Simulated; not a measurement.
# Bi2H6, PBE: a self-consistent calculation at fixed positions

Program: an electronic-structure code (development build), plane waves with its own PAW datasets. The cell is a known structure type with other elements put in, then strained and with its atoms displaced. It was generated, and needn't be a real material.

## Input

Lengths are in Å, energies in eV and positions fractional. Keys for the starting density, mixing and convergence are left out.

```yaml
crystal:
  lattice:
    - [2.234242, 3.778419, 0.088524]
    - [-2.18528, 3.75015, -0.010821]
    - [0.175807, 0.079391, 7.728879]
  atoms:
    - { symbol: Bi, position: [0.33294, 0.349249, 0.267376] }
    - { symbol: Bi, position: [0.640022, 0.650665, 0.772069] }
    - { symbol: H, position: [0.976024, 0.04645, 0.227151] }
    - { symbol: H, position: [0.989536, 0.99702, 0.743257] }
    - { symbol: H, position: [0.359324, 0.327913, 0.593157] }
    - { symbol: H, position: [0.650024, 0.654186, 0.088634] }
    - { symbol: H, position: [0.339582, 0.332151, 0.913313] }
    - { symbol: H, position: [0.687608, 0.675604, 0.419067] }
kpoints:
  mp_grid: { grid: [5, 5, 3], shift: [0.0, 0.5, 0.0] }
magnetization:
  spin_polarized: false
scf:
  occupations: { method: fermi_dirac }
  lower_state_search: "off"
hamiltonian:
  pseudopotentials: { kind: paw }
  xc: pbe
basis:
  ecutwfc: 420
```

## Result

- Free energy: -24880.9336 eV per cell, -3110.1167 eV per atom (its zero depends on the PAW datasets)
- Energy extrapolated to zero smearing: -24880.9042 eV per cell
- Valence electrons: 36
- k-points at the start of the run: 38
- Spin: not polarised

Electrons near each atom are the smooth valence density's integral over a sphere (radii in Å: Bi 1.40, H 0.66). The spheres may overlap, only waves up to 11 Å⁻¹ are summed, and the values aren't ionic charges.

| Atom | Electrons |
|---|---|
| Bi 1 | 12.41 |
| Bi 2 | 12.42 |
| H 3 | 0.54 |
| H 4 | 0.54 |
| H 5 | 0.53 |
| H 6 | 0.53 |
| H 7 | 0.53 |
| H 8 | 0.53 |

Long-wave Fourier components of the smooth valence density, as its integral over the cell times exp(-iG·r), in electrons:

| h k l | d, Å | Re | Im |
|---|---|---|---|
| 0 0 1 | 7.722 | 0.48 | 0.01 |
| 0 0 2 | 3.861 | -18.8 | 4.41 |
| 1 0 0 | 3.829 | -11.1 | -0.64 |
| 0 1 0 | 3.789 | -11.2 | -0.26 |
| 1 1 0 | 3.764 | -6.18 | -0.50 |
| 1 0 1 | 3.500 | -13.5 | 0.34 |
| 0 1 -1 | 3.440 | 12.9 | 1.63 |
| 1 1 1 | 3.410 | 15.1 | -0.73 |
| 1 0 -1 | 3.365 | 12.4 | 2.90 |
| 0 1 1 | 3.364 | -13.0 | 1.71 |
| 1 1 -1 | 3.357 | -14.3 | -3.62 |
| 1 0 2 | 2.788 | 5.85 | -1.33 |
| 0 1 -2 | 2.744 | 6.62 | 2.49 |
| 1 1 2 | 2.723 | 3.11 | -1.24 |

This state isn't known to be the ground state.
